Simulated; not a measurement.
# Nd2Pb2, PBEsol: a self-consistent calculation at fixed positions

Program: an electronic-structure code (development build), plane waves with its own PAW datasets. The cell is a known structure type with other elements put in, at an estimated volume, with no exact symmetry. It was generated, and needn't be a real material.

## Input

Lengths are in Å, energies in eV and positions fractional. Keys for the starting density, mixing and convergence are left out.

```yaml
crystal:
  lattice:
    - [3.835976, -0.008376, 0.032117]
    - [-0.008376, 3.899399, -0.01215]
    - [0.064234, -0.0243, 7.661368]
  atoms:
    - { symbol: Nd, position: [0.930038, 0.017512, 0.0153935], spin: 2.13, spin_axis: [-0.57122, 0.46221, -0.67829] }
    - { symbol: Pb, position: [0.481822, 0.526628, 0.234061] }
    - { symbol: Nd, position: [0.930038, 0.017512, 0.5153935], spin: 2.13, spin_axis: [0.85462, -0.43705, -0.28039] }
    - { symbol: Pb, position: [0.481822, 0.526628, 0.734061] }
kpoints:
  mp_grid: { grid: [5, 5, 3], shift: [0.0, 0.0, 0.0] }
magnetization:
  noncollinear: true
  spin_orbit: false
scf:
  occupations: { method: fermi_dirac }
hamiltonian:
  pseudopotentials: { kind: paw }
  xc: pbesol
basis:
  ecutwfc: 420
```

## Result

The moments were held by a constraint that the input above leaves out: spin_locking {"lock_directions": true}.

- Free energy: -37983.0057 eV per cell, -9495.7514 eV per atom (its zero depends on the PAW datasets)
- Energy extrapolated to zero smearing: -37982.8300 eV per cell
- Valence electrons: 56
- k-points at the start of the run: 38
- Spin: spinor wavefunctions
- Total spin moment of the cell: about (1.1, 0.1, -3.5) μB

Electrons near each atom are the smooth valence density's integral over a sphere (radii in Å: Nd 1.40, Pb 1.40). The spheres may overlap, only waves up to 11 Å⁻¹ are summed, and the values aren't ionic charges. The spin moments are the program's own, under a smooth weight round each atom that overlaps its neighbours', so an atom can show some of a neighbour's spin and they needn't add up to the total.

| Atom | Electrons | Spin moment (x, y, z), μB |
|---|---|---|
| Nd 1 | 11.62 | -1.82, 1.47, -2.16 |
| Pb 2 | 12.19 | 0.00, 0.00, -0.01 |
| Nd 3 | 11.62 | 2.72, -1.39, -0.89 |
| Pb 4 | 12.19 | 0.01, 0.00, 0.00 |

Long-wave Fourier components of the smooth valence density, as its integral over the cell times exp(-iG·r), in electrons:

| h k l | d, Å | Re | Im |
|---|---|---|---|
| 0 1 0 | 3.899 | -1.50 | 1.26 |
| 1 0 0 | 3.836 | -3.20 | 5.16 |
| 0 0 2 | 3.830 | -1.62 | -7.05 |
| 0 1 -2 | 2.741 | 24.2 | -3.88 |
| 1 -1 0 | 2.740 | 22.9 | 9.83 |
| 1 0 2 | 2.733 | 24.1 | 6.99 |
| 1 1 0 | 2.729 | 24.3 | 3.04 |
| 0 1 2 | 2.724 | 24.4 | -3.01 |
| 1 0 -2 | 2.688 | 22.3 | 5.57 |
| 1 -1 2 | 2.246 | -1.08 | -1.76 |
| 1 1 2 | 2.230 | -1.66 | -0.34 |
| 1 1 -2 | 2.215 | -2.44 | 6.61 |
| 1 -1 -2 | 2.212 | -3.80 | 4.76 |
| 0 2 0 | 1.950 | 13.5 | -3.97 |

An open f shell has many self-consistent states, and a run often ends in a higher one.
